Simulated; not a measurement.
# CdH6K2O6, RPBE: a self-consistent calculation at fixed positions

Program: an electronic-structure code (development build), plane waves with its own PAW datasets. The cell is a known structure type with other elements put in, then strained and with its atoms displaced. It was generated, and needn't be a real material.

## Input

Lengths are in Å, energies in eV and positions fractional. Keys for the starting density, mixing and convergence are left out.

```yaml
crystal:
  lattice:
    - [3.305233, 1.930042, 4.341838]
    - [-3.309776, 1.930772, 4.344994]
    - [-0.001639, -3.825205, 4.327669]
  atoms:
    - { symbol: Cd, position: [0.005865, 0.999249, 0.998227] }
    - { symbol: H, position: [0.242431, 0.363791, 0.792468] }
    - { symbol: H, position: [0.800252, 0.236737, 0.355022] }
    - { symbol: H, position: [0.361173, 0.796775, 0.237134] }
    - { symbol: H, position: [0.758957, 0.64318, 0.19525] }
    - { symbol: H, position: [0.199328, 0.762848, 0.634937] }
    - { symbol: H, position: [0.637929, 0.210352, 0.762254] }
    - { symbol: K, position: [0.287018, 0.289547, 0.281403] }
    - { symbol: K, position: [0.712517, 0.701698, 0.713772] }
    - { symbol: O, position: [0.305879, 0.178172, 0.794151] }
    - { symbol: O, position: [0.801622, 0.293265, 0.181269] }
    - { symbol: O, position: [0.172604, 0.79878, 0.303548] }
    - { symbol: O, position: [0.699233, 0.824077, 0.202017] }
    - { symbol: O, position: [0.201209, 0.711821, 0.81934] }
    - { symbol: O, position: [0.821502, 0.208148, 0.699311] }
kpoints:
  mp_grid: { grid: [4, 4, 4], shift: [0.0, 0.5, 0.0] }
magnetization:
  spin_polarized: false
scf:
  occupations: { method: fermi_dirac, width: 0.1455 }
  lower_state_search: "off"
hamiltonian:
  pseudopotentials: { kind: paw }
  xc: rpbe
basis:
  ecutwfc: 420
```

## Result

- Free energy: -14857.2257 eV per cell, -990.4817 eV per atom (its zero depends on the PAW datasets)
- Energy extrapolated to zero smearing: -14857.0542 eV per cell
- Valence electrons: 80
- k-points at the start of the run: 32
- Spin: not polarised

Electrons near each atom are the smooth valence density's integral over a sphere (radii in Å: Cd 1.40, H 0.66, K 1.40, O 0.95). The spheres may overlap, only waves up to 11 Å⁻¹ are summed, and the values aren't ionic charges.

| Atom | Electrons |
|---|---|
| Cd 1 | 19.18 |
| H 2 | 0.98 |
| H 3 | 1.14 |
| H 4 | 0.94 |
| H 5 | 1.01 |
| H 6 | 0.97 |
| H 7 | 1.00 |
| K 8 | 7.84 |
| K 9 | 7.85 |
| O 10 | 5.76 |
| O 11 | 5.82 |
| O 12 | 5.75 |
| O 13 | 5.76 |
| O 14 | 5.77 |
| O 15 | 5.76 |

Long-wave Fourier components of the smooth valence density, as its integral over the cell times exp(-iG·r), in electrons:

| h k l | d, Å | Re | Im |
|---|---|---|---|
| 0 1 0 | 5.256 | 18.1 | -0.09 |
| 0 0 1 | 5.253 | 18.0 | 0.19 |
| 1 0 0 | 5.252 | 18.2 | -0.50 |
| 1 1 1 | 4.338 | 16.7 | 0.10 |
| 1 1 0 | 4.323 | 14.5 | -0.85 |
| 0 1 1 | 4.298 | 14.2 | -0.32 |
| 1 0 1 | 4.295 | 13.8 | -0.79 |
| 0 1 -1 | 3.319 | 14.7 | 0.25 |
| 1 0 -1 | 3.319 | 14.0 | -0.24 |
| 1 -1 0 | 3.308 | 14.1 | -1.29 |
| 1 2 1 | 2.834 | 9.19 | 0.36 |
| 2 1 1 | 2.832 | 9.87 | -0.61 |
| 1 1 2 | 2.826 | 9.77 | 0.65 |
| 1 1 -1 | 2.813 | 10.3 | -0.68 |

This state isn't known to be the ground state.
